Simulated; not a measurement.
# Sc4Si8Rh4, a composed functional: a self-consistent calculation at fixed positions

Program: an electronic-structure code (development build), plane waves with its own PAW datasets. The cell matches entry 2106278 of the Crystallography Open Database, at 1.032 times its volume per atom.

## Input

Lengths are in Å, energies in eV and positions fractional. Keys for the starting density, mixing and convergence are left out.

```yaml
crystal:
  lattice:
    - [6.35945791, 0.0, 0.0]
    - [0.0, 4.06815291, 0.0]
    - [0.0, 0.0, 9.61903384]
  atoms:
    - { symbol: Sc, position: [0.2385, 0.25, 0.3181] }
    - { symbol: Sc, position: [0.2615, 0.75, 0.8181] }
    - { symbol: Sc, position: [0.7385, 0.25, 0.1819] }
    - { symbol: Sc, position: [0.7615, 0.75, 0.6819] }
    - { symbol: Si, position: [0.2318, 0.25, 0.0282] }
    - { symbol: Si, position: [0.2682, 0.75, 0.5282] }
    - { symbol: Si, position: [0.7318, 0.25, 0.4718] }
    - { symbol: Si, position: [0.7682, 0.75, 0.9718] }
    - { symbol: Rh, position: [0.5832, 0.25, 0.9008] }
    - { symbol: Rh, position: [0.9168, 0.75, 0.4008] }
    - { symbol: Rh, position: [0.0832, 0.25, 0.5992] }
    - { symbol: Rh, position: [0.4168, 0.75, 0.0992] }
    - { symbol: Si, position: [0.9573, 0.25, 0.8413] }
    - { symbol: Si, position: [0.5427, 0.75, 0.3413] }
    - { symbol: Si, position: [0.4573, 0.25, 0.6587] }
    - { symbol: Si, position: [0.0427, 0.75, 0.1587] }
kpoints:
  mp_grid: { grid: [3, 5, 2], shift: [0.5, 0.0, 0.5] }
magnetization:
  spin_polarized: false
scf:
  occupations: { method: gaussian, width: 0.1978 }
  lower_state_search: "off"
hamiltonian:
  pseudopotentials: { kind: paw }
  xc: { exchange: r2scan, correlation: pbe }
basis:
  ecutwfc: 500
```

## Result

- Free energy: -39348.5028 eV per cell, -2459.2814 eV per atom (its zero depends on the PAW datasets)
- Energy extrapolated to zero smearing: -39348.4788 eV per cell
- Valence electrons: 144
- k-points at the start of the run: 6
- Spin: not polarised

Electrons near each atom are the smooth valence density's integral over a sphere (radii in Å: Sc 1.40, Si 1.40, Rh 1.40). The spheres may overlap, only waves up to 11 Å⁻¹ are summed, and the values aren't ionic charges.

| Atom | Electrons |
|---|---|
| Sc 1 | 9.59 |
| Sc 2 | 9.59 |
| Sc 3 | 9.59 |
| Sc 4 | 9.59 |
| Si 5 | 3.66 |
| Si 6 | 3.66 |
| Si 7 | 3.66 |
| Si 8 | 3.66 |
| Rh 9 | 16.60 |
| Rh 10 | 16.60 |
| Rh 11 | 16.60 |
| Rh 12 | 16.60 |
| Si 13 | 3.64 |
| Si 14 | 3.64 |
| Si 15 | 3.64 |
| Si 16 | 3.64 |

Long-wave Fourier components of the smooth valence density, as its integral over the cell times exp(-iG·r), in electrons:

| h k l | d, Å | Re | Im |
|---|---|---|---|
| 1 0 1 | 5.305 | -35.2 | 0.00 |
| 1 0 -1 | 5.305 | -35.2 | 0.00 |
| 0 0 2 | 4.809 | 0.56 | 0.00 |
| 1 0 2 | 3.836 | -5.63 | 0.00 |
| 1 0 -2 | 3.836 | 5.63 | 0.00 |
| 0 1 1 | 3.747 | 6.98 | 0.00 |
| 0 1 -1 | 3.747 | -6.98 | 0.00 |
| 1 1 1 | 3.228 | 25.2 | 0.00 |
| 1 1 -1 | 3.228 | 25.2 | 0.00 |
| 1 -1 1 | 3.228 | -25.2 | 0.00 |
| 1 -1 -1 | 3.228 | -25.2 | 0.00 |
| 2 0 0 | 3.180 | -4.01 | 0.00 |
| 2 0 1 | 3.019 | 16.5 | 0.00 |
| 2 0 -1 | 3.019 | -16.5 | 0.00 |

This state isn't known to be the ground state.
